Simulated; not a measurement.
# Ho3NIn, PBE: a self-consistent calculation at fixed positions

Program: an electronic-structure code (development build), plane waves with its own PAW datasets. The cell is a known structure type with other elements put in, at an estimated volume. It was generated, and needn't be a real material.

## Input

Lengths are in Å, energies in eV and positions fractional. Keys for the starting density, mixing and convergence are left out.

```yaml
crystal:
  lattice:
    - [4.765197, 0.0, 0.0]
    - [0.0, 4.765197, 0.0]
    - [0.0, 0.0, 4.765197]
  atoms:
    - { symbol: Ho, position: [0.5, 0.5, 0.0] }
    - { symbol: Ho, position: [0.0, 0.5, 0.5] }
    - { symbol: Ho, position: [0.5, 0.0, 0.5] }
    - { symbol: "N", position: [0.5, 0.5, 0.5] }
    - { symbol: In, position: [0.0, 0.0, 0.0] }
kpoints:
  mp_grid: { grid: [4, 4, 4], shift: [0.0, 0.0, 0.0] }
magnetization:
  spin_polarized: false
scf:
  occupations: { method: fermi_dirac }
  lower_state_search: "off"
hamiltonian:
  pseudopotentials: { kind: paw }
  xc: pbe
basis:
  ecutwfc: 420
```

## Result

- Free energy: -39937.1617 eV per cell, -7987.4323 eV per atom (its zero depends on the PAW datasets)
- Energy extrapolated to zero smearing: -39936.2036 eV per cell
- Valence electrons: 81
- k-points at the start of the run: 10
- Spin: not polarised

Electrons near each atom are the smooth valence density's integral over a sphere (radii in Å: Ho 1.40, N 1.02, In 1.40). The spheres may overlap, only waves up to 11 Å⁻¹ are summed, and the values aren't ionic charges.

| Atom | Electrons |
|---|---|
| Ho 1 | 19.06 |
| Ho 2 | 19.06 |
| Ho 3 | 19.06 |
| N 4 | 4.87 |
| In 5 | 11.58 |

Long-wave Fourier components of the smooth valence density, as its integral over the cell times exp(-iG·r), in electrons:

| h k l | d, Å | Re | Im |
|---|---|---|---|
| 0 0 1 | 4.765 | -11.3 | 0.00 |
| 0 1 0 | 4.765 | -11.3 | 0.00 |
| 1 0 0 | 4.765 | -11.3 | 0.00 |
| 0 1 1 | 3.369 | -2.43 | 0.00 |
| 0 1 -1 | 3.369 | -2.43 | 0.00 |
| 1 0 1 | 3.369 | -2.43 | 0.00 |
| 1 0 -1 | 3.369 | -2.43 | 0.00 |
| 1 1 0 | 3.369 | -2.43 | 0.00 |
| 1 -1 0 | 3.369 | -2.43 | 0.00 |
| 1 1 1 | 2.751 | 42.0 | 0.00 |
| 1 1 -1 | 2.751 | 42.0 | 0.00 |
| 1 -1 1 | 2.751 | 42.0 | 0.00 |
| 1 -1 -1 | 2.751 | 42.0 | 0.00 |
| 0 0 2 | 2.383 | 42.7 | 0.00 |

This state isn't known to be the ground state.
